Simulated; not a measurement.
# MgPbF6Be, r2SCAN: a self-consistent calculation at fixed positions

Program: an electronic-structure code (development build), plane waves with its own PAW datasets. The cell is a crystal's, with a point defect. It was generated, and needn't be a real material.

## Input

Lengths are in Å, energies in eV and positions fractional. Keys for the starting density, mixing and convergence are left out.

```yaml
crystal:
  lattice:
    - [2.662456, 4.611096, 0.001915]
    - [-2.662757, 4.61127, -0.010309]
    - [-2.651822, 1.532849, 4.714487]
  atoms:
    - { symbol: Mg, position: [0.992153, 0.006094, 0.998119] }
    - { symbol: Pb, position: [0.493015, 0.006916, 0.482272] }
    - { symbol: F, position: [0.226982, 0.856243, 0.760045] }
    - { symbol: F, position: [0.910885, 0.472873, 0.762345] }
    - { symbol: F, position: [0.621152, 0.137724, 0.767099] }
    - { symbol: F, position: [0.758301, 0.143444, 0.239286] }
    - { symbol: F, position: [0.097939, 0.521686, 0.243731] }
    - { symbol: F, position: [0.384521, 0.860748, 0.242509] }
    - { symbol: Be, position: [0.793891, 0.517803, 0.097246] }
kpoints:
  mp_grid: { grid: [4, 5, 4], shift: [0.5, 0.5, 0.0] }
magnetization:
  spin_polarized: false
scf:
  occupations: { method: fermi_dirac }
  lower_state_search: "off"
hamiltonian:
  pseudopotentials: { kind: paw }
  xc: r2scan
total_charge: 1
basis:
  ecutwfc: 500
```

## Result

- Free energy: -18809.6553 eV per cell, -2089.9617 eV per atom (its zero depends on the PAW datasets)
- Energy extrapolated to zero smearing: -18809.6054 eV per cell
- Valence electrons: 67
- k-points at the start of the run: 40
- Spin: not polarised

Electrons near each atom are the smooth valence density's integral over a sphere (radii in Å: Mg 1.40, Pb 1.40, F 0.96, Be 1.31). The spheres may overlap, only waves up to 11 Å⁻¹ are summed, and the values aren't ionic charges.

| Atom | Electrons |
|---|---|
| Mg 1 | 9.75 |
| Pb 2 | 12.00 |
| F 3 | 6.69 |
| F 4 | 6.70 |
| F 5 | 6.69 |
| F 6 | 6.75 |
| F 7 | 6.75 |
| F 8 | 6.73 |
| Be 9 | 1.38 |

Long-wave Fourier components of the smooth valence density, as its integral over the cell times exp(-iG·r), in electrons:

| h k l | d, Å | Re | Im |
|---|---|---|---|
| 0 0 1 | 4.722 | 1.28 | -1.24 |
| 1 0 0 | 4.389 | 0.83 | 0.46 |
| 1 1 0 | 4.387 | -0.14 | 0.08 |
| 0 1 1 | 4.379 | -0.20 | -0.76 |
| 0 1 0 | 3.873 | 19.7 | -0.81 |
| 1 1 1 | 3.861 | 19.0 | 1.60 |
| 1 0 -1 | 3.859 | 19.5 | -0.30 |
| 1 0 1 | 2.813 | 11.4 | 2.73 |
| 1 1 -1 | 2.811 | 11.7 | -1.08 |
| 0 1 2 | 2.802 | 11.1 | 1.31 |
| 1 -1 -1 | 2.663 | -1.15 | -0.08 |
| 1 2 1 | 2.662 | -2.52 | 0.56 |
| 2 1 0 | 2.662 | -0.94 | 0.49 |
| 0 1 -1 | 2.419 | -0.36 | 0.13 |

This state isn't known to be the ground state.
